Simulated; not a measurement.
# Pb2SrAl2, PBE: a self-consistent calculation at fixed positions

Program: an electronic-structure code (development build), plane waves with its own PAW datasets. The cell is strained, with displaced atoms. It was generated, and needn't be a real material.

## Input

Lengths are in Å, energies in eV and positions fractional. Keys for the starting density, mixing and convergence are left out.

```yaml
crystal:
  lattice:
    - [-0.022471, 4.588992, -0.00273]
    - [4.575222, -0.022471, 0.002566]
    - [2.273157, 2.286686, -5.738976]
  atoms:
    - { symbol: Pb, position: [0.326883, 0.365496, 0.27126] }
    - { symbol: Pb, position: [0.591513, 0.614819, 0.786608] }
    - { symbol: Sr, position: [0.000602, 0.945038, 0.017448] }
    - { symbol: Al, position: [0.756694, 0.237638, 0.533235] }
    - { symbol: Al, position: [0.251476, 0.791592, 0.464384] }
kpoints:
  mp_grid: { grid: [4, 4, 3], shift: [0.5, 0.5, 0.5] }
magnetization:
  spin_polarized: false
scf:
  occupations: { method: fermi_dirac }
  lower_state_search: "off"
hamiltonian:
  pseudopotentials: { kind: paw }
  xc: pbe
basis:
  ecutwfc: 420
```

## Result

- Free energy: -28430.5193 eV per cell, -5686.1039 eV per atom (its zero depends on the PAW datasets)
- Energy extrapolated to zero smearing: -28430.4850 eV per cell
- Valence electrons: 44
- k-points at the start of the run: 24
- Spin: not polarised

Electrons near each atom are the smooth valence density's integral over a sphere (radii in Å: Pb 1.40, Sr 1.40, Al 1.40). The spheres may overlap, only waves up to 11 Å⁻¹ are summed, and the values aren't ionic charges.

| Atom | Electrons |
|---|---|
| Pb 1 | 12.48 |
| Pb 2 | 12.31 |
| Sr 3 | 8.08 |
| Al 4 | 2.15 |
| Al 5 | 2.18 |

Long-wave Fourier components of the smooth valence density, as its integral over the cell times exp(-iG·r), in electrons:

| h k l | d, Å | Re | Im |
|---|---|---|---|
| 0 0 1 | 5.739 | 4.92 | -1.06 |
| 1 0 1 | 4.263 | -9.63 | -1.88 |
| 1 0 0 | 4.259 | -6.59 | -3.45 |
| 0 1 0 | 4.252 | -7.68 | 1.30 |
| 0 1 1 | 4.248 | -8.30 | 3.26 |
| 1 -1 0 | 3.256 | 19.3 | 1.30 |
| 1 1 1 | 3.224 | 19.4 | 3.51 |
| 1 0 2 | 2.940 | 13.5 | -1.92 |
| 1 0 -1 | 2.937 | 14.0 | 4.85 |
| 0 1 -1 | 2.937 | 13.2 | 4.39 |
| 0 1 2 | 2.933 | 13.1 | -2.19 |
| 0 0 2 | 2.869 | -8.49 | 4.17 |
| 1 -1 1 | 2.834 | 5.81 | -1.82 |
| 1 -1 -1 | 2.830 | 4.85 | -0.96 |

This state isn't known to be the ground state.
